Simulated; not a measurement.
# SrSb2O6, r2SCANh: a self-consistent calculation at fixed positions

Program: an electronic-structure code (development build), plane waves with its own PAW datasets. The cell is strained, with displaced atoms. It was generated, and needn't be a real material.

## Input

Lengths are in Å, energies in eV and positions fractional. Keys for the starting density, mixing and convergence are left out.

```yaml
crystal:
  lattice:
    - [2.655208, 4.456077, 0.236882]
    - [-2.563303, 4.403016, 0.092073]
    - [0.147377, 0.193291, 5.541419]
  atoms:
    - { symbol: Sr, position: [0.023611, 0.972259, 0.005222] }
    - { symbol: Sb, position: [0.326544, 0.334018, 0.479786] }
    - { symbol: Sb, position: [0.679653, 0.661012, 0.492578] }
    - { symbol: O, position: [0.387517, 0.623905, 0.30652] }
    - { symbol: O, position: [0.996903, 0.374253, 0.305372] }
    - { symbol: O, position: [0.605618, 0.984281, 0.312316] }
    - { symbol: O, position: [0.001345, 0.6297, 0.700097] }
    - { symbol: O, position: [0.609721, 0.389027, 0.681271] }
    - { symbol: O, position: [0.385399, 0.993886, 0.699364] }
kpoints:
  mp_grid: { grid: [3, 3, 2], shift: [0, 0, 0] }
magnetization:
  spin_polarized: false
scf:
  occupations: { method: fermi_dirac }
hamiltonian:
  pseudopotentials: { kind: paw }
  xc: r2scanh
basis:
  ecutwfc: 500
```

## Result

The hybrid ran on the mesh above. Its free energy and density were then corrected to a 4×4×3 mesh, by adding the change that an r2SCAN run showed between the two meshes.

- Free energy: -19965.0316 eV per cell, -2218.3368 eV per atom (its zero depends on the PAW datasets)
- Valence electrons: 76
- k-points at the start of the run: 10
- Spin: not polarised

Electrons near each atom are the smooth valence density's integral over a sphere (radii in Å: Sr 1.40, Sb 1.40, O 0.95). The spheres may overlap, only waves up to 11 Å⁻¹ are summed, and the values aren't ionic charges.

| Atom | Electrons |
|---|---|
| Sr 1 | 7.97 |
| Sb 2 | 14.29 |
| Sb 3 | 14.76 |
| O 4 | 5.90 |
| O 5 | 5.92 |
| O 6 | 6.02 |
| O 7 | 5.80 |
| O 8 | 5.86 |
| O 9 | 5.86 |

Long-wave Fourier components of the smooth valence density, as its integral over the cell times exp(-iG·r), in electrons:

| h k l | d, Å | Re | Im |
|---|---|---|---|
| 0 0 1 | 5.524 | -28.6 | -2.15 |
| 1 0 0 | 4.525 | -9.17 | -1.06 |
| 0 1 0 | 4.456 | -9.64 | 2.15 |
| 1 1 0 | 4.421 | -10.3 | -0.92 |
| 1 0 1 | 3.652 | 16.2 | -0.67 |
| 1 1 1 | 3.578 | 16.3 | 1.46 |
| 0 1 -1 | 3.485 | 17.8 | 0.27 |
| 0 1 1 | 3.452 | 15.8 | 1.72 |
| 1 0 -1 | 3.367 | 16.3 | -2.09 |
| 1 1 -1 | 3.338 | 17.1 | -0.59 |
| 0 0 2 | 2.762 | 0.88 | 2.76 |
| 1 -1 0 | 2.606 | 8.20 | -1.52 |
| 2 1 0 | 2.585 | 8.87 | -0.49 |
| 1 2 0 | 2.546 | 6.27 | 0.33 |

This state isn't known to be the ground state.
